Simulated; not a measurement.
# ErB, a composed functional: a self-consistent calculation at fixed positions

Program: an electronic-structure code (development build), plane waves with its own PAW datasets. The cell is a crystal's, with a point defect. It was generated, and needn't be a real material.

## Input

Lengths are in Å, energies in eV and positions fractional. Keys for the starting density, mixing and convergence are left out.

```yaml
crystal:
  lattice:
    - [1.671278, 2.760534, 0.004258]
    - [-1.676765, 2.763702, 0.102926]
    - [-0.11401, 0.071505, 3.96239]
  atoms:
    - { symbol: Er, position: [0.975573, 0.039912, 0.961408] }
    - { symbol: B, position: [0.409189, 0.285774, 0.471137] }
kpoints:
  mp_grid: { grid: [6, 6, 5], shift: [0.0, 0.5, 0.5] }
magnetization:
  spin_polarized: false
scf:
  occupations: { method: fermi_dirac, width: 0.0188 }
  lower_state_search: "off"
hamiltonian:
  pseudopotentials: { kind: paw }
  xc: { exchange: pbe, correlation: vwn5 }
basis:
  ecutwfc: 420
```

## Result

- Free energy: -12324.2278 eV per cell, -6162.1139 eV per atom (its zero depends on the PAW datasets)
- Energy extrapolated to zero smearing: -12324.2163 eV per cell
- Valence electrons: 25
- k-points at the start of the run: 90
- Spin: not polarised

Electrons near each atom are the smooth valence density's integral over a sphere (radii in Å: Er 1.40, B 1.15). The spheres may overlap, only waves up to 11 Å⁻¹ are summed, and the values aren't ionic charges.

| Atom | Electrons |
|---|---|
| Er 1 | 20.17 |
| B 2 | 2.45 |

Long-wave Fourier components of the smooth valence density, as its integral over the cell times exp(-iG·r), in electrons:

| h k l | d, Å | Re | Im |
|---|---|---|---|
| 0 0 1 | 3.955 | 14.5 | 3.72 |
| 0 1 0 | 2.861 | 13.4 | -4.89 |
| 1 0 0 | 2.860 | 12.8 | 1.41 |
| 1 1 0 | 2.761 | 13.3 | -0.09 |
| 0 1 1 | 2.398 | 12.4 | 0.68 |
| 1 0 -1 | 2.352 | 12.8 | -0.86 |
| 1 1 1 | 2.305 | 12.2 | 1.14 |
| 1 0 1 | 2.285 | 11.4 | 4.93 |
| 0 1 -1 | 2.245 | 10.5 | -4.96 |
| 1 1 -1 | 2.225 | 11.0 | -4.41 |
| 0 0 2 | 1.978 | 9.16 | 4.78 |
| 0 1 2 | 1.682 | 7.93 | 1.84 |
| 1 -1 0 | 1.672 | 7.56 | 3.01 |
| 1 0 -2 | 1.650 | 7.48 | -2.57 |

This state isn't known to be the ground state.
